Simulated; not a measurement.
# P4Cs2Nd2, PBE: a self-consistent calculation at fixed positions

Program: an electronic-structure code (development build), plane waves with its own PAW datasets. The cell is a known structure type with other elements put in, at an estimated volume. It was generated, and needn't be a real material.

## Input

Lengths are in Å, energies in eV and positions fractional. Keys for the starting density, mixing and convergence are left out.

```yaml
crystal:
  lattice:
    - [3.9633357, 0.0, 0.0]
    - [-1.98166735, 3.43235456, 0.0]
    - [0.0, 0.0, 14.80853993]
  symmetry: { detect: false, time_reversal: true }
  atoms:
    - { symbol: P, position: [0.3333, 0.6667, 0.43] }
    - { symbol: P, position: [0.6666, 0.3333, 0.93] }
    - { symbol: P, position: [0.3333, 0.6667, 0.07] }
    - { symbol: P, position: [0.6667, 0.3334, 0.57] }
    - { symbol: Cs, position: [0.6667, 0.3333, 0.25] }
    - { symbol: Cs, position: [0.3334, 0.6667, 0.75] }
    - { symbol: Nd, position: [0.0, 0.0, 0.5], spin: 3.0 }
    - { symbol: Nd, position: [0.0, 0.0, 0.0], spin: 3.0 }
kpoints:
  mp_grid: { grid: [5, 5, 2], shift: [0.0, 0.0, 0.5] }
magnetization:
  spin_polarized: true
  magnetic_field: -2.29
scf:
  occupations: { method: fermi_dirac, width: 0.0235 }
  lower_state_search: standard
hamiltonian:
  pseudopotentials: { kind: paw }
  xc: pbe
basis:
  ecutwfc: 420
```

## Result

- Free energy: -29027.0634 eV per cell, -3628.3829 eV per atom (its zero depends on the PAW datasets)
- Energy extrapolated to zero smearing: -29027.0559 eV per cell
- Valence electrons: 66
- k-points at the start of the run: 25
- Spin: collinear
- Total spin moment of the cell: about 0.0 μB

Electrons near each atom are the smooth valence density's integral over a sphere (radii in Å: P 1.39, Cs 1.40, Nd 1.40). The spheres may overlap, only waves up to 11 Å⁻¹ are summed, and the values aren't ionic charges. The spin moments are the program's own, from other spheres that don't overlap.

| Atom | Electrons | Spin moment, μB |
|---|---|---|
| P 1 | 4.78 | -0.11 |
| P 2 | 4.78 | 0.11 |
| P 3 | 4.78 | 0.11 |
| P 4 | 4.78 | -0.11 |
| Cs 5 | 6.72 | 0.00 |
| Cs 6 | 6.72 | 0.00 |
| Nd 7 | 12.16 | 2.28 |
| Nd 8 | 12.16 | -2.28 |

Long-wave Fourier components of the smooth valence density, as its integral over the cell times exp(-iG·r), in electrons:

| h k l | d, Å | Re | Im |
|---|---|---|---|
| 0 0 2 | 7.404 | 20.9 | 0.00 |
| 0 0 4 | 3.702 | 22.8 | 0.00 |
| 0 1 0 | 3.432 | 6.66 | 0.00 |
| 1 0 0 | 3.432 | 6.65 | 0.00 |
| 1 -1 0 | 3.432 | 6.65 | 0.00 |
| 0 1 1 | 3.344 | -3.02 | 0.00 |
| 0 1 -1 | 3.344 | 3.02 | 0.00 |
| 1 0 1 | 3.344 | 3.02 | 0.00 |
| 1 0 -1 | 3.344 | -3.02 | 0.00 |
| 1 -1 1 | 3.344 | -3.02 | 0.00 |
| 1 -1 -1 | 3.344 | 3.02 | 0.00 |
| 0 1 2 | 3.114 | 14.5 | 0.00 |
| 0 1 -2 | 3.114 | 14.5 | 0.00 |
| 1 0 2 | 3.114 | 14.5 | 0.00 |

This state isn't known to be the ground state. An open f shell has many self-consistent states, and a run often ends in a higher one.
